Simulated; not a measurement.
# S4N4C4Ca2, r2SCAN: a self-consistent calculation at fixed positions

Program: an electronic-structure code (development build), plane waves with its own PAW datasets. The cell is strained, with displaced atoms. It was generated, and needn't be a real material.

## Input

Lengths are in Å, energies in eV and positions fractional. Keys for the starting density, mixing and convergence are left out.

```yaml
crystal:
  lattice:
    - [4.855664, 3.206707, -0.006097]
    - [4.857879, -3.210022, 0.00501]
    - [0.11467, 0.01357, -7.869332]
  atoms:
    - { symbol: S, position: [0.736086, 0.838421, 0.308528] }
    - { symbol: S, position: [0.150918, 0.258073, 0.17797] }
    - { symbol: S, position: [0.25986, 0.155276, 0.681164] }
    - { symbol: S, position: [0.861, 0.748728, 0.81411] }
    - { symbol: "N", position: [0.763902, 0.351484, 0.552724] }
    - { symbol: "N", position: [0.647955, 0.239526, 0.939021] }
    - { symbol: "N", position: [0.227482, 0.665691, 0.434875] }
    - { symbol: "N", position: [0.341324, 0.781007, 0.035693] }
    - { symbol: C, position: [0.970456, 0.253502, 0.600764] }
    - { symbol: C, position: [0.738364, 0.023279, 0.896024] }
    - { symbol: C, position: [0.027844, 0.744603, 0.399084] }
    - { symbol: C, position: [0.239938, 0.992981, 0.104848] }
    - { symbol: Ca, position: [0.584509, 0.398826, 0.251442] }
    - { symbol: Ca, position: [0.39033, 0.606166, 0.747479] }
kpoints:
  mp_grid: { grid: [4, 4, 3], shift: [0.5, 0.5, 0.0] }
magnetization:
  spin_polarized: false
scf:
  occupations: { method: gaussian, width: 0.0133 }
  lower_state_search: "off"
hamiltonian:
  pseudopotentials: { kind: paw }
  xc: r2scan
basis:
  ecutwfc: 500
```

## Result

- Free energy: -9818.5557 eV per cell, -701.3254 eV per atom (its zero depends on the PAW datasets)
- Energy extrapolated to zero smearing: -9818.5557 eV per cell
- Valence electrons: 80
- k-points at the start of the run: 24
- Spin: not polarised

Electrons near each atom are the smooth valence density's integral over a sphere (radii in Å: S 1.32, N 1.02, C 1.06, Ca 1.40). The spheres may overlap, only waves up to 11 Å⁻¹ are summed, and the values aren't ionic charges.

| Atom | Electrons |
|---|---|
| S 1 | 5.52 |
| S 2 | 5.87 |
| S 3 | 5.59 |
| S 4 | 5.73 |
| N 5 | 5.35 |
| N 6 | 5.28 |
| N 7 | 5.53 |
| N 8 | 5.15 |
| C 9 | 4.75 |
| C 10 | 4.74 |
| C 11 | 4.97 |
| C 12 | 4.68 |
| Ca 13 | 8.30 |
| Ca 14 | 8.34 |

Long-wave Fourier components of the smooth valence density, as the integral over the cell of the density times exp(-iG·r), in electrons:

| h k l | d, Å | Re | Im |
|---|---|---|---|
| 0 0 1 | 7.869 | 0.18 | 0.35 |
| 0 1 0 | 5.356 | -5.14 | 0.22 |
| 1 0 0 | 5.352 | -5.60 | -1.32 |
| 1 1 0 | 4.856 | 14.9 | 0.73 |
| 1 0 1 | 4.448 | -7.06 | -0.22 |
| 0 1 1 | 4.438 | 7.51 | 0.03 |
| 0 1 -1 | 4.417 | 9.31 | -0.55 |
| 1 0 -1 | 4.403 | -8.17 | -0.67 |
| 1 1 1 | 4.160 | -0.46 | 0.83 |
| 1 1 -1 | 4.106 | -0.45 | -0.48 |
| 0 0 2 | 3.935 | -7.63 | 0.90 |
| 1 -1 0 | 3.208 | -1.33 | -1.00 |
| 1 0 2 | 3.187 | -3.82 | -0.58 |
| 0 1 2 | 3.179 | -5.47 | -0.55 |

This state isn't known to be the ground state.
